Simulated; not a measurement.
# CH4, a composed functional: a self-consistent calculation at fixed positions

Program: an electronic-structure code (development build), plane waves with its own PAW datasets. The system is an isolated atom, molecule or cluster in a periodic box.

## Input

Lengths are in Å, energies in eV and positions fractional. Keys for the starting density, mixing and convergence are left out.

```yaml
crystal:
  lattice:
    - [10.716887, 0.0, 0.0]
    - [0.0, 10.662685, 0.0]
    - [0.0, 0.0, 10.855734]
  atoms:
    - { symbol: C, position: [0.520924877, 0.484394866, 0.506382453] }
    - { symbol: H, position: [0.571162643, 0.568982739, 0.509840174] }
    - { symbol: H, position: [0.428837357, 0.520706245, 0.507309665] }
    - { symbol: H, position: [0.541886468, 0.431017261, 0.576647582] }
    - { symbol: H, position: [0.524663697, 0.437092344, 0.423352418] }
kpoints:
  mp_grid: { grid: [1, 1, 1], shift: [0.0, 0.0, 0.0] }
magnetization:
  spin_polarized: false
scf:
  occupations: { method: fixed }
  lower_state_search: "off"
hamiltonian:
  pseudopotentials: { kind: paw }
  xc: { exchange: pbe, correlation: pbe }
basis:
  ecutwfc: 420
```

## Result

- Free energy: -315.1951 eV per cell, -63.0390 eV per atom (its zero depends on the PAW datasets)
- Valence electrons: 8
- k-points at the start of the run: 1
- Spin: not polarised

Electrons near each atom are the smooth valence density's integral over a sphere (radii in Å: C 1.06, H 0.66). The spheres may overlap, only waves up to 11 Å⁻¹ are summed, and the values aren't ionic charges.

| Atom | Electrons |
|---|---|
| C 1 | 4.87 |
| H 2 | 0.92 |
| H 3 | 0.91 |
| H 4 | 1.02 |
| H 5 | 0.94 |

Long-wave Fourier components of the smooth valence density, as its integral over the cell times exp(-iG·r), in electrons:

| h k l | d, Å | Re | Im |
|---|---|---|---|
| 0 0 1 | 10.856 | -7.49 | 0.26 |
| 1 0 0 | 10.717 | -7.44 | 0.91 |
| 0 1 0 | 10.663 | -7.44 | -0.63 |
| 1 0 1 | 7.627 | 6.91 | -1.06 |
| 1 0 -1 | 7.627 | 7.03 | -0.60 |
| 0 1 1 | 7.607 | 6.98 | 0.29 |
| 0 1 -1 | 7.607 | 6.98 | 0.77 |
| 1 1 0 | 7.559 | 7.00 | -0.18 |
| 1 -1 0 | 7.559 | 6.83 | -1.44 |
| 1 1 1 | 6.203 | -6.51 | 0.43 |
| 1 1 -1 | 6.203 | -6.61 | -0.01 |
| 1 -1 1 | 6.203 | -6.38 | 1.48 |
| 1 -1 -1 | 6.203 | -6.48 | 1.08 |
| 0 0 2 | 5.428 | 6.18 | -0.46 |

This state isn't known to be the ground state.
